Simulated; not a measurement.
# Bi2Cm2, a composed functional: a self-consistent calculation at fixed positions

Program: an electronic-structure code (development build), plane waves with its own PAW datasets. The cell is strained, with displaced atoms. It was generated, and needn't be a real material.

## Input

Lengths are in Å, energies in eV and positions fractional. Keys for the starting density, mixing and convergence are left out.

```yaml
crystal:
  lattice:
    - [-3.232546, 6.422131, 3.207705]
    - [3.202336, -0.011457, 3.200409]
    - [3.195101, 3.194454, -0.004222]
  atoms:
    - { symbol: Bi, position: [0.99549, 0.033297, 0.996886] }
    - { symbol: Bi, position: [0.508658, 0.519499, 0.993078] }
    - { symbol: Cm, position: [0.248602, 0.777106, 0.498441], spin: 7.0 }
    - { symbol: Cm, position: [0.734151, 0.227263, 0.532794], spin: 7.0 }
kpoints:
  mp_grid: { grid: [1, 3, 3], shift: [0, 0, 0] }
magnetization:
  spin_polarized: true
scf:
  occupations: { method: fermi_dirac }
hamiltonian:
  pseudopotentials: { kind: paw }
  xc:
    exchange: pbe
    correlation: pbe
    exx: { coeff: 0.372, omega: 0.231 }
basis:
  ecutwfc: 420
```

## Result

The hybrid ran on the mesh above. Its free energy and density were then corrected to a 3×5×5 mesh, by adding the change that a PBE run showed between the two meshes.

- Free energy: -57190.5122 eV per cell, -14297.6281 eV per atom (its zero depends on the PAW datasets)
- Valence electrons: 66
- k-points at the start of the run: 5
- Spin: collinear
- Total spin moment of the cell: about 14.4 μB

Electrons near each atom are the smooth valence density's integral over a sphere (radii in Å: Bi 1.40, Cm 1.40). The spheres may overlap, only waves up to 11 Å⁻¹ are summed, and the values aren't ionic charges. The spin moments are the program's own, from other spheres that don't overlap.

| Atom | Electrons | Spin moment, μB |
|---|---|---|
| Bi 1 | 13.09 | -0.17 |
| Bi 2 | 13.15 | -0.14 |
| Cm 3 | 15.17 | 6.99 |
| Cm 4 | 15.23 | 6.91 |

Long-wave Fourier components of the smooth valence density, as its integral over the cell times exp(-iG·r), in electrons:

| h k l | d, Å | Re | Im |
|---|---|---|---|
| 1 0 0 | 7.425 | -1.40 | 1.04 |
| 0 1 0 | 3.865 | 3.54 | -0.93 |
| 1 0 1 | 3.860 | -1.50 | 0.64 |
| 0 1 1 | 3.857 | -1.29 | -0.95 |
| 2 0 0 | 3.713 | -3.17 | -2.99 |
| 1 -1 0 | 3.707 | -3.46 | 1.43 |
| 0 0 1 | 3.696 | -3.09 | 2.85 |
| 1 1 1 | 3.689 | -3.43 | -1.56 |
| 1 -1 -1 | 3.206 | 36.7 | 5.38 |
| 2 0 1 | 3.206 | 37.2 | 0.30 |
| 1 1 0 | 3.204 | 36.5 | -2.26 |
| 2 -1 0 | 2.950 | -1.51 | 1.78 |
| 1 0 -1 | 2.942 | 2.85 | 1.25 |
| 2 1 1 | 2.937 | 2.67 | 0.40 |

This state isn't known to be the ground state. An open f shell has many self-consistent states, and a run often ends in a higher one.
